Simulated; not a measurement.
# Hf2Te2Ge2, HSE06: a self-consistent calculation at fixed positions

Program: an electronic-structure code (development build), plane waves with its own PAW datasets. The cell matches entry 1538440 of the Crystallography Open Database, at 0.994 times its volume per atom.

## Input

Lengths are in Å, energies in eV and positions fractional. Keys for the starting density, mixing and convergence are left out.

```yaml
crystal:
  lattice:
    - [3.862751, 0.0, 0.0]
    - [0.0, 3.862751, 0.0]
    - [0.0, 0.0, 8.484077]
  atoms:
    - { symbol: Hf, position: [0.0, 0.5, 0.241] }
    - { symbol: Hf, position: [0.5, 0.0, 0.759] }
    - { symbol: Te, position: [0.0, 0.5, 0.62] }
    - { symbol: Te, position: [0.5, 0.0, 0.38] }
    - { symbol: Ge, position: [0.0, 0.0, 0.0] }
    - { symbol: Ge, position: [0.5, 0.5, 0.0] }
kpoints:
  mp_grid: { grid: [3, 3, 2], shift: [0, 0, 0] }
magnetization:
  spin_polarized: false
scf:
  occupations: { method: cold, width: 0.0602 }
hamiltonian:
  pseudopotentials: { kind: paw }
  xc: hse06
basis:
  ecutwfc: 420
```

## Result

The hybrid ran on the mesh above. Its free energy and density were then corrected to a 5×5×2 mesh, by adding the change that a PBE run showed between the two meshes.

- Free energy: -54008.1387 eV per cell, -9001.3564 eV per atom (its zero depends on the PAW datasets)
- Valence electrons: 112
- k-points at the start of the run: 6
- Spin: not polarised

Electrons near each atom are the smooth valence density's integral over a sphere (radii in Å: Hf 1.40, Te 1.40, Ge 1.40). The spheres may overlap, only waves up to 11 Å⁻¹ are summed, and the values aren't ionic charges.

| Atom | Electrons |
|---|---|
| Hf 1 | 23.90 |
| Hf 2 | 23.90 |
| Te 3 | 14.31 |
| Te 4 | 14.31 |
| Ge 5 | 13.15 |
| Ge 6 | 13.15 |

Long-wave Fourier components of the smooth valence density, as its integral over the cell times exp(-iG·r), in electrons:

| h k l | d, Å | Re | Im |
|---|---|---|---|
| 0 0 1 | 8.484 | 7.69 | 0.00 |
| 0 0 2 | 4.242 | -17.0 | 0.00 |
| 0 1 1 | 3.515 | 0.00 | 23.4 |
| 0 1 -1 | 3.515 | 0.00 | -23.4 |
| 1 0 1 | 3.515 | 0.00 | -23.4 |
| 1 0 -1 | 3.515 | 0.00 | 23.4 |
| 0 1 2 | 2.856 | 0.00 | 21.8 |
| 0 1 -2 | 2.856 | 0.00 | -21.8 |
| 1 0 2 | 2.856 | 0.00 | -21.8 |
| 1 0 -2 | 2.856 | 0.00 | 21.8 |
| 0 0 3 | 2.828 | 24.2 | 0.00 |
| 1 1 0 | 2.731 | -31.3 | 0.00 |
| 1 -1 0 | 2.731 | -31.3 | 0.00 |
| 1 1 1 | 2.600 | 27.9 | 0.00 |

This state isn't known to be the ground state.
